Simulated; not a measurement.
# Fe4W8S15, PBE: a self-consistent calculation at fixed positions

Program: an electronic-structure code (development build), plane waves with its own PAW datasets. The cell is a crystal's, with a point defect. It was generated, and needn't be a real material.

## Input

Lengths are in Å, energies in eV and positions fractional. Keys for the starting density, mixing and convergence are left out.

```yaml
crystal:
  lattice:
    - [6.103166, 7.047685, 2.7e-05]
    - [3.06174, -5.285323, -6.125566]
    - [-3.040621, 1.761665, -6.125603]
  atoms:
    - { symbol: Fe, position: [0.003322, 0.004143, 0.997826] }
    - { symbol: Fe, position: [0.501648, 0.50225, 0.490574] }
    - { symbol: Fe, position: [0.743425, 0.254768, 0.747307] }
    - { symbol: Fe, position: [0.243739, 0.749554, 0.245034] }
    - { symbol: W, position: [0.435905, 0.319069, 0.163174] }
    - { symbol: W, position: [0.936601, 0.812272, 0.697631] }
    - { symbol: W, position: [0.691877, 0.060273, 0.437686] }
    - { symbol: W, position: [0.182409, 0.554967, 0.943034] }
    - { symbol: W, position: [0.813599, 0.431065, 0.064657] }
    - { symbol: W, position: [0.318735, 0.934513, 0.578174] }
    - { symbol: W, position: [0.068503, 0.179588, 0.329788] }
    - { symbol: W, position: [0.563326, 0.686983, 0.816516] }
    - { symbol: S, position: [0.576432, 0.380574, 0.858635] }
    - { symbol: S, position: [0.073681, 0.868048, 0.380026] }
    - { symbol: S, position: [0.823116, 0.137087, 0.121691] }
    - { symbol: S, position: [0.314781, 0.639215, 0.612658] }
    - { symbol: S, position: [0.675459, 0.369058, 0.371018] }
    - { symbol: S, position: [0.168049, 0.855494, 0.880865] }
    - { symbol: S, position: [0.922902, 0.11777, 0.632992] }
    - { symbol: S, position: [0.432645, 0.61435, 0.135435] }
    - { symbol: S, position: [0.454146, 0.014609, 0.246586] }
    - { symbol: S, position: [0.949251, 0.496743, 0.736047] }
    - { symbol: S, position: [0.199405, 0.259153, 0.987719] }
    - { symbol: S, position: [0.686055, 0.759101, 0.494798] }
    - { symbol: S, position: [0.30085, 0.237161, 0.508816] }
    - { symbol: S, position: [0.063192, 0.484483, 0.253081] }
    - { symbol: S, position: [0.547705, 0.992151, 0.773178] }
kpoints:
  mp_grid: { grid: [2, 3, 3], shift: [0.5, 0.0, 0.0] }
magnetization:
  spin_polarized: false
scf:
  occupations: { method: cold, width: 0.0101 }
  lower_state_search: "off"
hamiltonian:
  pseudopotentials: { kind: paw }
  xc: pbe
basis:
  ecutwfc: 420
```

## Result

- Free energy: -114529.8480 eV per cell, -4241.8462 eV per atom (its zero depends on the PAW datasets)
- Energy extrapolated to zero smearing: -114529.8479 eV per cell
- Valence electrons: 266
- k-points at the start of the run: 9
- Spin: not polarised

Electrons near each atom are the smooth valence density's integral over a sphere (radii in Å: Fe 1.40, W 1.40, S 1.32). The spheres may overlap, only waves up to 11 Å⁻¹ are summed, and the values aren't ionic charges.

| Atom | Electrons |
|---|---|
| Fe 1 | 15.26 |
| Fe 2 | 15.38 |
| Fe 3 | 15.44 |
| Fe 4 | 15.37 |
| W 5 | 12.25 |
| W 6 | 12.12 |
| W 7 | 12.26 |
| W 8 | 12.29 |
| W 9 | 12.17 |
| W 10 | 12.26 |
| W 11 | 12.23 |
| W 12 | 12.12 |
| S 13 | 5.45 |
| S 14 | 5.36 |
| S 15 | 5.43 |
| S 16 | 5.39 |
| S 17 | 5.42 |
| S 18 | 5.51 |
| S 19 | 5.45 |
| S 20 | 5.44 |
| S 21 | 5.37 |
| S 22 | 5.32 |
| S 23 | 5.40 |
| S 24 | 5.40 |
| S 25 | 5.38 |
| S 26 | 5.44 |
| S 27 | 5.34 |

Long-wave Fourier components of the smooth valence density, as its integral over the cell times exp(-iG·r), in electrons:

| h k l | d, Å | Re | Im |
|---|---|---|---|
| 1 0 0 | 9.070 | -1.85 | -5.40 |
| 0 1 0 | 8.038 | -0.74 | -5.93 |
| 1 -1 0 | 6.773 | -4.95 | 1.93 |
| 0 0 1 | 6.713 | -2.98 | 1.86 |
| 0 1 1 | 6.126 | -35.6 | -3.41 |
| 1 -1 -1 | 5.574 | -6.07 | 0.75 |
| 1 1 0 | 5.466 | 61.0 | -1.00 |
| 1 0 -1 | 5.459 | 53.0 | -5.40 |
| 1 0 1 | 5.336 | -2.60 | -4.86 |
| 1 1 1 | 4.692 | 4.74 | -0.23 |
| 2 0 0 | 4.535 | 3.54 | -7.10 |
| 0 1 -1 | 4.532 | -1.40 | -7.03 |
| 2 -1 0 | 4.367 | -2.99 | -3.33 |
| 1 -1 1 | 4.234 | -1.35 | -1.07 |

This state isn't known to be the ground state.
